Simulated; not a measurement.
# Cl4Ga2Pd, r2SCANh: a self-consistent calculation at fixed positions

Program: an electronic-structure code (development build), plane waves with its own PAW datasets. The cell is a known structure type with other elements put in, then strained and with its atoms displaced. It was generated, and needn't be a real material.

## Input

Lengths are in Å, energies in eV and positions fractional. Keys for the starting density, mixing and convergence are left out.

```yaml
crystal:
  lattice:
    - [6.421858, 0.110462, 0.032536]
    - [0.110462, 6.608544, -0.012258]
    - [0.018892, -0.007118, 3.791142]
  atoms:
    - { symbol: Cl, position: [0.215558, 0.228521, 0.982268] }
    - { symbol: Cl, position: [0.771532, 0.253366, 0.050679] }
    - { symbol: Cl, position: [0.730849, 0.77433, 0.039173] }
    - { symbol: Cl, position: [0.239472, 0.735469, 0.980366] }
    - { symbol: Ga, position: [0.96374, 0.533759, 0.449478] }
    - { symbol: Ga, position: [0.487174, 0.967042, 0.474384] }
    - { symbol: Pd, position: [0.977191, 0.008942, 0.025595] }
kpoints:
  mp_grid: { grid: [2, 2, 3], shift: [0, 0, 0] }
magnetization:
  spin_polarized: false
scf:
  occupations: { method: fermi_dirac }
hamiltonian:
  pseudopotentials: { kind: paw }
  xc: r2scanh
basis:
  ecutwfc: 500
```

## Result

The hybrid ran on the mesh above. Its free energy and density were then corrected to a 3×3×5 mesh, by adding the change that an r2SCAN run showed between the two meshes.

- Free energy: -18902.3837 eV per cell, -2700.3405 eV per atom (its zero depends on the PAW datasets)
- Valence electrons: 72
- k-points at the start of the run: 8
- Spin: not polarised

Electrons near each atom are the smooth valence density's integral over a sphere (radii in Å: Cl 1.28, Ga 1.40, Pd 1.40). The spheres may overlap, only waves up to 11 Å⁻¹ are summed, and the values aren't ionic charges.

| Atom | Electrons |
|---|---|
| Cl 1 | 6.35 |
| Cl 2 | 6.47 |
| Cl 3 | 6.36 |
| Cl 4 | 6.24 |
| Ga 5 | 11.60 |
| Ga 6 | 11.60 |
| Pd 7 | 17.83 |

Long-wave Fourier components of the smooth valence density, as its integral over the cell times exp(-iG·r), in electrons:

| h k l | d, Å | Re | Im |
|---|---|---|---|
| 0 1 0 | 6.606 | 17.3 | 3.88 |
| 1 0 0 | 6.419 | 17.5 | 3.97 |
| 1 1 0 | 4.684 | -6.36 | -3.56 |
| 1 -1 0 | 4.527 | -6.33 | 2.20 |
| 0 0 1 | 3.791 | 11.4 | -8.28 |
| 0 2 0 | 3.303 | 14.2 | -1.97 |
| 0 1 -1 | 3.294 | 12.0 | -3.70 |
| 0 1 1 | 3.282 | 13.0 | -5.09 |
| 1 0 1 | 3.279 | 17.6 | -3.00 |
| 1 0 -1 | 3.250 | 9.78 | 3.43 |
| 2 0 0 | 3.209 | 14.6 | 7.10 |
| 1 2 0 | 2.978 | 8.73 | -6.08 |
| 1 1 1 | 2.953 | 28.0 | 4.70 |
| 1 1 -1 | 2.940 | 28.5 | 0.42 |

This state isn't known to be the ground state.
